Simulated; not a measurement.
# HfTa3O12K4, LDA: a self-consistent calculation at fixed positions

Program: an electronic-structure code (development build), plane waves with its own PAW datasets. The cell is a crystal's, with a point defect. It was generated, and needn't be a real material.

## Input

Lengths are in Å, energies in eV and positions fractional. Keys for the starting density, mixing and convergence are left out.

```yaml
crystal:
  lattice:
    - [3.95501316, 3.95501316, 0.0]
    - [-3.95501316, 3.95501316, 0.0]
    - [0.0, 0.0, 7.91002632]
  atoms:
    - { symbol: Hf, position: [0.0, 0.0, 0.0] }
    - { symbol: Ta, position: [0.0, 0.0, 0.5] }
    - { symbol: Ta, position: [0.5, 0.5, 0.0] }
    - { symbol: Ta, position: [0.5, 0.5, 0.5] }
    - { symbol: O, position: [0.254492024, 0.745507976, 0.0], spin: 0.1667 }
    - { symbol: O, position: [0.25, 0.75, 0.5] }
    - { symbol: O, position: [0.745507976, 0.254492024, 0.0], spin: 0.1667 }
    - { symbol: O, position: [0.75, 0.25, 0.5] }
    - { symbol: O, position: [0.254492024, 0.254492024, 0.0], spin: 0.1667 }
    - { symbol: O, position: [0.25, 0.25, 0.5] }
    - { symbol: O, position: [0.745507976, 0.745507976, 0.0], spin: 0.1667 }
    - { symbol: O, position: [0.75, 0.75, 0.5] }
    - { symbol: O, position: [0.0, 0.0, 0.254492024], spin: 0.1667 }
    - { symbol: O, position: [0.0, 0.0, 0.745507976], spin: 0.1667 }
    - { symbol: O, position: [0.5, 0.5, 0.25] }
    - { symbol: O, position: [0.5, 0.5, 0.75] }
    - { symbol: K, position: [0.5, 0.0, 0.25] }
    - { symbol: K, position: [0.5, 0.0, 0.75] }
    - { symbol: K, position: [0.0, 0.5, 0.25] }
    - { symbol: K, position: [0.0, 0.5, 0.75] }
kpoints:
  mp_grid: { grid: [3, 3, 3], shift: [0.5, 0.5, 0.5] }
magnetization:
  spin_polarized: true
scf:
  occupations: { method: gaussian, width: 0.0475 }
hamiltonian:
  pseudopotentials: { kind: paw }
  xc: lda
basis:
  ecutwfc: 420
```

## Result

- Free energy: -57197.1706 eV per cell, -2859.8585 eV per atom (its zero depends on the PAW datasets)
- Energy extrapolated to zero smearing: -57197.1657 eV per cell
- Valence electrons: 173
- k-points at the start of the run: 6
- Spin: collinear
- Total spin moment of the cell: about 0.5 μB

Electrons near each atom are the smooth valence density's integral over a sphere (radii in Å: Hf 1.40, Ta 1.40, O 0.95, K 1.40). The spheres may overlap, only waves up to 11 Å⁻¹ are summed, and the values aren't ionic charges. The spin moments are the program's own, from other spheres that don't overlap.

| Atom | Electrons | Spin moment, μB |
|---|---|---|
| Hf 1 | 24.89 | -0.01 |
| Ta 2 | 12.11 | 0.00 |
| Ta 3 | 12.23 | -0.01 |
| Ta 4 | 12.00 | 0.00 |
| O 5 | 5.76 | 0.10 |
| O 6 | 5.76 | 0.01 |
| O 7 | 5.76 | 0.10 |
| O 8 | 5.76 | 0.01 |
| O 9 | 5.76 | 0.10 |
| O 10 | 5.76 | 0.01 |
| O 11 | 5.76 | 0.10 |
| O 12 | 5.76 | 0.01 |
| O 13 | 5.77 | 0.03 |
| O 14 | 5.77 | 0.03 |
| O 15 | 5.76 | 0.03 |
| O 16 | 5.76 | 0.03 |
| K 17 | 7.95 | 0.00 |
| K 18 | 7.95 | 0.00 |
| K 19 | 7.95 | 0.00 |
| K 20 | 7.95 | 0.00 |

Long-wave Fourier components of the smooth valence density, as its integral over the cell times exp(-iG·r), in electrons:

| h k l | d, Å | Re | Im |
|---|---|---|---|
| 0 0 1 | 7.910 | 12.4 | 0.00 |
| 0 1 0 | 5.593 | 11.8 | 0.00 |
| 1 0 0 | 5.593 | 11.8 | 0.00 |
| 0 1 1 | 4.567 | 11.2 | 0.00 |
| 0 1 -1 | 4.567 | 11.2 | 0.00 |
| 1 0 1 | 4.567 | 11.2 | 0.00 |
| 1 0 -1 | 4.567 | 11.2 | 0.00 |
| 0 0 2 | 3.955 | 40.5 | 0.00 |
| 1 1 0 | 3.955 | 40.6 | 0.00 |
| 1 -1 0 | 3.955 | 40.6 | 0.00 |
| 1 1 1 | 3.538 | 11.3 | 0.00 |
| 1 1 -1 | 3.538 | 11.3 | 0.00 |
| 1 -1 1 | 3.538 | 11.3 | 0.00 |
| 1 -1 -1 | 3.538 | 11.3 | 0.00 |

This state isn't known to be the ground state.
